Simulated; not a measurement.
# Rh3SiTb, PBE: a self-consistent calculation at fixed positions

Program: an electronic-structure code (development build), plane waves with its own PAW datasets. The cell is a known structure type with other elements put in, then strained and with its atoms displaced. It was generated, and needn't be a real material.

## Input

Lengths are in Å, energies in eV and positions fractional. Keys for the starting density, mixing and convergence are left out.

```yaml
crystal:
  lattice:
    - [4.383366, -0.000322, 0.000911]
    - [-0.000322, 4.380985, -0.002068]
    - [0.000911, -0.002068, 4.383463]
  atoms:
    - { symbol: Rh, position: [0.989235, 0.510147, 0.467405] }
    - { symbol: Rh, position: [0.473356, 0.042825, 0.487469] }
    - { symbol: Rh, position: [0.495026, 0.495234, 0.993218] }
    - { symbol: Si, position: [0.494689, 0.519362, 0.462019] }
    - { symbol: Tb, position: [0.968138, 0.968968, 0.018491] }
kpoints:
  mp_grid: { grid: [4, 4, 4], shift: [0.5, 0.5, 0.5] }
magnetization:
  spin_polarized: false
scf:
  occupations: { method: fermi_dirac }
  lower_state_search: "off"
hamiltonian:
  pseudopotentials: { kind: paw }
  xc: pbe
basis:
  ecutwfc: 420
```

## Result

- Free energy: -29785.1743 eV per cell, -5957.0349 eV per atom (its zero depends on the PAW datasets)
- Energy extrapolated to zero smearing: -29784.7029 eV per cell
- Valence electrons: 74
- k-points at the start of the run: 32
- Spin: not polarised

Electrons near each atom are the smooth valence density's integral over a sphere (radii in Å: Rh 1.40, Si 1.40, Tb 1.40). The spheres may overlap, only waves up to 11 Å⁻¹ are summed, and the values aren't ionic charges.

| Atom | Electrons |
|---|---|
| Rh 1 | 16.53 |
| Rh 2 | 16.53 |
| Rh 3 | 16.55 |
| Si 4 | 5.46 |
| Tb 5 | 16.85 |

Long-wave Fourier components of the smooth valence density, as its integral over the cell times exp(-iG·r), in electrons:

| h k l | d, Å | Re | Im |
|---|---|---|---|
| 0 0 1 | 4.383 | -0.90 | -5.52 |
| 1 0 0 | 4.383 | -1.31 | 1.08 |
| 0 1 0 | 4.381 | -1.90 | -0.06 |
| 1 0 1 | 3.100 | 2.06 | 0.25 |
| 0 1 -1 | 3.100 | 1.66 | 4.21 |
| 1 0 -1 | 3.099 | 1.49 | 6.03 |
| 1 -1 0 | 3.099 | 3.18 | -5.89 |
| 1 1 0 | 3.098 | 1.16 | 6.26 |
| 0 1 1 | 3.097 | 2.12 | 3.98 |
| 1 -1 1 | 2.532 | 35.0 | 6.55 |
| 1 1 -1 | 2.531 | 35.1 | 1.80 |
| 1 1 1 | 2.530 | 36.0 | 5.20 |
| 1 -1 -1 | 2.529 | 36.0 | 3.49 |
| 0 0 2 | 2.192 | 30.7 | 3.00 |

This state isn't known to be the ground state.
